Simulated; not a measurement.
# Ga2H2Sr, r2SCAN: a self-consistent calculation at fixed positions

Program: an electronic-structure code (development build), plane waves with its own PAW datasets. The cell is strained, with displaced atoms. It was generated, and needn't be a real material.

## Input

Lengths are in Å, energies in eV and positions fractional. Keys for the starting density, mixing and convergence are left out.

```yaml
crystal:
  lattice:
    - [2.132698, 3.742061, -0.02368]
    - [-2.103834, 3.725396, -0.00362]
    - [-0.021456, -0.016859, 4.473182]
  atoms:
    - { symbol: Ga, position: [0.328853, 0.324085, 0.439159] }
    - { symbol: Ga, position: [0.704923, 0.601694, 0.520569] }
    - { symbol: H, position: [0.276317, 0.353219, 0.13365] }
    - { symbol: H, position: [0.641717, 0.667246, 0.891384] }
    - { symbol: Sr, position: [0.960666, 0.011834, 0.941736] }
kpoints:
  mp_grid: { grid: [5, 5, 4], shift: [0.5, 0.5, 0.0] }
magnetization:
  spin_polarized: false
scf:
  occupations: { method: gaussian, width: 0.0108 }
  lower_state_search: "off"
hamiltonian:
  pseudopotentials: { kind: paw }
  xc: r2scan
basis:
  ecutwfc: 500
```

## Result

- Free energy: -11169.1180 eV per cell, -2233.8236 eV per atom (its zero depends on the PAW datasets)
- Energy extrapolated to zero smearing: -11169.1180 eV per cell
- Valence electrons: 38
- k-points at the start of the run: 51
- Spin: not polarised

Electrons near each atom are the smooth valence density's integral over a sphere (radii in Å: Ga 1.40, H 0.66, Sr 1.40). The spheres may overlap, only waves up to 11 Å⁻¹ are summed, and the values aren't ionic charges.

| Atom | Electrons |
|---|---|
| Ga 1 | 12.68 |
| Ga 2 | 12.40 |
| H 3 | 0.81 |
| H 4 | 0.70 |
| Sr 5 | 8.10 |

Long-wave Fourier components of the smooth valence density, as the integral over the cell of the density times exp(-iG·r), in electrons:

| h k l | d, Å | Re | Im |
|---|---|---|---|
| 0 0 1 | 4.473 | -13.4 | -0.33 |
| 1 1 0 | 3.734 | -4.53 | -0.35 |
| 1 0 0 | 3.697 | -2.75 | 2.04 |
| 0 1 0 | 3.672 | -7.81 | -3.38 |
| 1 1 -1 | 2.877 | 6.99 | -1.22 |
| 1 0 -1 | 2.866 | 15.2 | -2.86 |
| 1 1 1 | 2.856 | 15.6 | 5.23 |
| 0 1 1 | 2.845 | 9.88 | 4.10 |
| 1 0 1 | 2.833 | 4.59 | 2.32 |
| 0 1 -1 | 2.832 | 18.4 | -0.24 |
| 0 0 2 | 2.236 | 15.1 | 5.24 |
| 2 1 0 | 2.153 | 17.9 | 1.88 |
| 1 2 0 | 2.139 | 17.0 | 5.40 |
| 1 -1 0 | 2.118 | 16.4 | -3.41 |

This state isn't known to be the ground state.
